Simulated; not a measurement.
# Ge8Pt4Ho4, PBE: a self-consistent calculation at fixed positions

Program: an electronic-structure code (development build), plane waves with its own PAW datasets. The cell is a slab in vacuum. It was generated, and needn't be a real material.

## Input

Lengths are in Å, energies in eV and positions fractional. Keys for the starting density, mixing and convergence are left out.

```yaml
crystal:
  lattice:
    - [9.694166, 0.0, 0.0]
    - [1.149322, -4.330634, 0.0]
    - [0.0, 0.0, 22.835464]
  atoms:
    - { symbol: Ge, position: [0.439476, 0.280072, 0.221845] }
    - { symbol: Ge, position: [0.201719, 0.350686, 0.280146] }
    - { symbol: Pt, position: [0.655701, 0.223427, 0.276451] }
    - { symbol: Pt, position: [0.428547, 0.285412, 0.115825] }
    - { symbol: Pt, position: [0.991086, 0.518174, 0.219545] }
    - { symbol: Pt, position: [0.771312, 0.604871, 0.047908] }
    - { symbol: Ho, position: [0.767429, 0.166322, 0.161625], spin: 4.0 }
    - { symbol: Ho, position: [0.424558, 0.795418, 0.020888], spin: 4.0 }
    - { symbol: Ge, position: [0.967731, 0.538577, 0.103618] }
    - { symbol: Ge, position: [0.227601, 0.398677, 0.051943] }
    - { symbol: Ho, position: [0.194918, 0.937351, 0.161836], spin: 4.0 }
    - { symbol: Ho, position: [0.443661, 0.822626, 0.338795], spin: 4.0 }
    - { symbol: Ge, position: [0.951019, 0.103582, 0.269398] }
    - { symbol: Ge, position: [0.640513, 0.165236, 0.027843] }
    - { symbol: Ge, position: [0.665023, 0.717895, 0.234081] }
    - { symbol: Ge, position: [0.545781, 0.672306, 0.119564] }
kpoints:
  mp_grid: { grid: [2, 4, 1], shift: [0.0, 0.0, 0.0] }
magnetization:
  spin_polarized: true
scf:
  occupations: { method: fermi_dirac }
hamiltonian:
  pseudopotentials: { kind: paw }
  xc: pbe
basis:
  ecutwfc: 420
```

## Result

- Free energy: -129733.1856 eV per cell, -8108.3241 eV per atom (its zero depends on the PAW datasets)
- Energy extrapolated to zero smearing: -129732.8421 eV per cell
- Valence electrons: 268
- k-points at the start of the run: 6
- Spin: collinear

Electrons near each atom are the smooth valence density's integral over a sphere (radii in Å: Ge 1.40, Pt 1.40, Ho 1.40). The spheres may overlap, only waves up to 11 Å⁻¹ are summed, and the values aren't ionic charges. The spin moments are the program's own, from other spheres that don't overlap.

| Atom | Electrons | Spin moment, μB |
|---|---|---|
| Ge 1 | 13.10 | 0.00 |
| Ge 2 | 12.88 | 0.00 |
| Pt 3 | 17.16 | 0.00 |
| Pt 4 | 17.28 | 0.01 |
| Pt 5 | 17.12 | 0.00 |
| Pt 6 | 17.09 | 0.00 |
| Ho 7 | 18.92 | 3.56 |
| Ho 8 | 19.00 | 3.46 |
| Ge 9 | 13.09 | 0.00 |
| Ge 10 | 12.98 | 0.01 |
| Ho 11 | 18.73 | 3.52 |
| Ho 12 | 18.77 | 3.34 |
| Ge 13 | 12.96 | 0.00 |
| Ge 14 | 12.87 | 0.00 |
| Ge 15 | 13.07 | 0.00 |
| Ge 16 | 13.30 | 0.00 |

Long-wave Fourier components of the smooth valence density, as its integral over the cell times exp(-iG·r), in electrons:

| h k l | d, Å | Re | Im |
|---|---|---|---|
| 0 0 1 | 22.835 | 110 | -188 |
| 0 0 2 | 11.418 | -47.3 | -89.7 |
| 1 0 0 | 9.370 | -41.4 | 11.3 |
| 1 0 1 | 8.668 | -9.40 | 25.0 |
| 1 0 -1 | 8.668 | -26.6 | -8.29 |
| 0 0 3 | 7.612 | 5.16 | -3.71 |
| 1 0 2 | 7.243 | -11.7 | -8.50 |
| 1 0 -2 | 7.243 | -28.6 | -2.65 |
| 1 0 3 | 5.908 | -41.5 | 17.9 |
| 1 0 -3 | 5.908 | -22.8 | -24.5 |
| 0 0 4 | 5.709 | 27.4 | -41.2 |
| 1 0 4 | 4.875 | 2.74 | 42.3 |
| 1 0 -4 | 4.875 | 5.68 | -7.63 |
| 2 0 0 | 4.685 | 6.82 | 2.18 |

This state isn't known to be the ground state. An open f shell has many self-consistent states, and a run often ends in a higher one.
